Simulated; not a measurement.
# Ga4H2Sr2Se4Eu4, PBE: a self-consistent calculation at fixed positions

Program: an electronic-structure code (development build), plane waves with its own PAW datasets. The cell is a stack of two films. It was generated, and needn't be a real material.

## Input

Lengths are in Å, energies in eV and positions fractional. Keys for the starting density, mixing and convergence are left out.

```yaml
crystal:
  lattice:
    - [4.252738, -0.008535, -0.00212]
    - [0.011081, -5.537597, -0.01662]
    - [-0.008231, 0.049699, 16.49093]
  atoms:
    - { symbol: Ga, position: [0.515339, 0.536725, 0.097177] }
    - { symbol: Ga, position: [0.993589, 0.545032, 0.301852] }
    - { symbol: H, position: [0.519454, 0.838649, 0.103125] }
    - { symbol: H, position: [0.020472, 0.856836, 0.297465] }
    - { symbol: Ga, position: [0.01222, 0.390711, 0.166629] }
    - { symbol: Ga, position: [0.478623, 0.415077, 0.370043] }
    - { symbol: Sr, position: [0.995422, 0.969056, 0.039022] }
    - { symbol: Sr, position: [0.534191, 0.923914, 0.234358] }
    - { symbol: Se, position: [0.129855, 0.84532, 0.490184] }
    - { symbol: Se, position: [0.626267, 0.343445, 0.636853] }
    - { symbol: Se, position: [0.118065, 0.841956, 0.772901] }
    - { symbol: Se, position: [0.605329, 0.336471, 0.915957] }
    - { symbol: Eu, position: [0.124824, 0.34699, 0.493514] }
    - { symbol: Eu, position: [0.60884, 0.834026, 0.632514] }
    - { symbol: Eu, position: [0.127538, 0.352937, 0.777982] }
    - { symbol: Eu, position: [0.620425, 0.826697, 0.918138] }
kpoints:
  mp_grid: { grid: [4, 3, 2], shift: [0.0, 0.0, 0.5] }
magnetization:
  spin_polarized: false
scf:
  occupations: { method: fermi_dirac }
  lower_state_search: "off"
hamiltonian:
  pseudopotentials: { kind: paw }
  xc: pbe
basis:
  ecutwfc: 420
```

## Result

- Free energy: -79180.3692 eV per cell, -4948.7731 eV per atom (its zero depends on the PAW datasets)
- Energy extrapolated to zero smearing: -79178.6546 eV per cell
- Valence electrons: 206
- k-points at the start of the run: 12
- Spin: not polarised

Electrons near each atom are the smooth valence density's integral over a sphere (radii in Å: Ga 1.40, H 0.66, Sr 1.40, Se 1.40, Eu 1.40). The spheres may overlap, only waves up to 11 Å⁻¹ are summed, and the values aren't ionic charges.

| Atom | Electrons |
|---|---|
| Ga 1 | 12.11 |
| Ga 2 | 12.26 |
| H 3 | 0.70 |
| H 4 | 0.67 |
| Ga 5 | 12.13 |
| Ga 6 | 12.11 |
| Sr 7 | 8.20 |
| Sr 8 | 8.09 |
| Se 9 | 15.05 |
| Se 10 | 15.16 |
| Se 11 | 15.15 |
| Se 12 | 15.11 |
| Eu 13 | 14.85 |
| Eu 14 | 14.76 |
| Eu 15 | 14.77 |
| Eu 16 | 14.95 |

Long-wave Fourier components of the smooth valence density, as its integral over the cell times exp(-iG·r), in electrons:

| h k l | d, Å | Re | Im |
|---|---|---|---|
| 0 0 1 | 16.491 | -5.71 | 17.2 |
| 0 0 2 | 8.245 | -0.66 | 0.15 |
| 0 1 0 | 5.537 | -28.2 | 0.63 |
| 0 0 3 | 5.497 | -9.73 | 4.57 |
| 0 1 -1 | 5.259 | 5.38 | -17.5 |
| 0 1 1 | 5.240 | 2.27 | 23.1 |
| 0 1 -2 | 4.610 | 8.10 | 3.35 |
| 0 1 2 | 4.584 | 11.4 | -2.95 |
| 1 0 0 | 4.253 | -1.66 | -1.54 |
| 0 0 4 | 4.123 | -4.16 | 5.21 |
| 1 0 -1 | 4.119 | -9.81 | 27.6 |
| 1 0 1 | 4.117 | -17.5 | 12.1 |
| 0 1 -3 | 3.913 | 0.16 | -5.09 |
| 0 1 3 | 3.889 | -4.35 | 12.8 |

This state isn't known to be the ground state.
